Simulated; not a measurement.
# LuAg, PBEsol with spin-orbit coupling: a self-consistent calculation at fixed positions

Program: an electronic-structure code (development build), plane waves with its own PAW datasets. The cell is a known structure type with other elements put in, at an estimated volume. It was generated, and needn't be a real material.

## Input

Lengths are in Å, energies in eV and positions fractional. Keys for the starting density, mixing and convergence are left out.

```yaml
crystal:
  lattice:
    - [3.634417, 0.0, 0.0]
    - [0.0, 3.634417, 0.0]
    - [0.0, 0.0, 3.634417]
  atoms:
    - { symbol: Lu, position: [0.5, 0.5, 0.5] }
    - { symbol: Ag, position: [0.0, 0.0, 0.0] }
kpoints:
  mp_grid: { grid: [5, 5, 5], shift: [0.5, 0.5, 0.5] }
magnetization:
  noncollinear: true
  spin_orbit: true
scf:
  occupations: { method: fermi_dirac }
hamiltonian:
  pseudopotentials: { kind: paw_fr }
  xc: pbesol
basis:
  ecutwfc: 420
```

## Result

- Free energy: -22153.2948 eV per cell, -11076.6474 eV per atom (its zero depends on the PAW datasets)
- Energy extrapolated to zero smearing: -22153.2662 eV per cell
- Valence electrons: 44
- k-points at the start of the run: 10
- Spin: spinor wavefunctions, with every site's spin moment under 0.01 μB

Electrons near each atom are the smooth valence density's integral over a sphere (radii in Å: Lu 1.40, Ag 1.40). The spheres may overlap, only waves up to 11 Å⁻¹ are summed, and the values aren't ionic charges.

| Atom | Electrons |
|---|---|
| Lu 1 | 22.72 |
| Ag 2 | 18.12 |

Long-wave Fourier components of the smooth valence density, as its integral over the cell times exp(-iG·r), in electrons:

| h k l | d, Å | Re | Im |
|---|---|---|---|
| 0 0 1 | 3.634 | -4.63 | 0.00 |
| 0 1 0 | 3.634 | -4.63 | 0.00 |
| 1 0 0 | 3.634 | -4.63 | 0.00 |
| 0 1 1 | 2.570 | 26.6 | 0.00 |
| 0 1 -1 | 2.570 | 26.6 | 0.00 |
| 1 0 1 | 2.570 | 26.6 | 0.00 |
| 1 0 -1 | 2.570 | 26.6 | 0.00 |
| 1 1 0 | 2.570 | 26.6 | 0.00 |
| 1 -1 0 | 2.570 | 26.6 | 0.00 |
| 1 1 1 | 2.098 | -4.44 | 0.00 |
| 1 1 -1 | 2.098 | -4.44 | 0.00 |
| 1 -1 1 | 2.098 | -4.44 | 0.00 |
| 1 -1 -1 | 2.098 | -4.44 | 0.00 |
| 0 0 2 | 1.817 | 18.5 | 0.00 |

This state isn't known to be the ground state.
